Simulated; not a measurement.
# Yb2Br6, PBE: a self-consistent calculation at fixed positions

Program: an electronic-structure code (development build), plane waves with its own PAW datasets. The cell is a known structure type with other elements put in, then strained and with its atoms displaced. It was generated, and needn't be a real material.

## Input

Lengths are in Å, energies in eV and positions fractional. Keys for the starting density, mixing and convergence are left out.

```yaml
crystal:
  lattice:
    - [3.792768, 6.610198, 0.02599]
    - [-3.749367, 6.585141, 0.012763]
    - [0.007506, 0.012697, 4.298841]
  atoms:
    - { symbol: Yb, position: [0.289023, 0.380713, 0.233703] }
    - { symbol: Yb, position: [0.674339, 0.670022, 0.774955] }
    - { symbol: Br, position: [0.384672, 0.882701, 0.290743] }
    - { symbol: Br, position: [0.078649, 0.307449, 0.720681] }
    - { symbol: Br, position: [0.67947, 0.410229, 0.276171] }
    - { symbol: Br, position: [0.623426, 0.044993, 0.700129] }
    - { symbol: Br, position: [0.930102, 0.685271, 0.213528] }
    - { symbol: Br, position: [0.266371, 0.640227, 0.818985] }
kpoints:
  mp_grid: { grid: [3, 3, 4], shift: [0.5, 0.5, 0.0] }
magnetization:
  spin_polarized: false
scf:
  occupations: { method: fermi_dirac }
  lower_state_search: "off"
hamiltonian:
  pseudopotentials: { kind: paw }
  xc: pbe
basis:
  ecutwfc: 420
```

## Result

- Free energy: -44299.5019 eV per cell, -5537.4377 eV per atom (its zero depends on the PAW datasets)
- Energy extrapolated to zero smearing: -44299.2384 eV per cell
- Valence electrons: 90
- k-points at the start of the run: 19
- Spin: not polarised

Electrons near each atom are the smooth valence density's integral over a sphere (radii in Å: Yb 1.40, Br 1.40). The spheres may overlap, only waves up to 11 Å⁻¹ are summed, and the values aren't ionic charges.

| Atom | Electrons |
|---|---|
| Yb 1 | 22.03 |
| Yb 2 | 21.99 |
| Br 3 | 6.08 |
| Br 4 | 6.14 |
| Br 5 | 6.12 |
| Br 6 | 6.10 |
| Br 7 | 6.25 |
| Br 8 | 6.17 |

Long-wave Fourier components of the smooth valence density, as the integral over the cell of the density times exp(-iG·r), in electrons:

| h k l | d, Å | Re | Im |
|---|---|---|---|
| 1 1 0 | 6.598 | -25.0 | 0.42 |
| 1 0 0 | 6.566 | -16.3 | -2.30 |
| 0 1 0 | 6.529 | -29.2 | 7.76 |
| 0 0 1 | 4.299 | 3.81 | -0.50 |
| 2 1 0 | 3.810 | 27.3 | 2.70 |
| 1 2 0 | 3.789 | 26.7 | -5.67 |
| 1 -1 0 | 3.771 | 23.6 | 10.4 |
| 1 1 1 | 3.611 | 23.4 | -1.55 |
| 1 0 1 | 3.607 | -27.8 | -3.39 |
| 1 1 -1 | 3.592 | -25.6 | 4.52 |
| 0 1 -1 | 3.591 | 16.8 | -2.56 |
| 0 1 1 | 3.590 | -27.1 | 10.3 |
| 1 0 -1 | 3.587 | 28.0 | 1.54 |
| 2 2 0 | 3.299 | -17.0 | -0.68 |

This state isn't known to be the ground state.
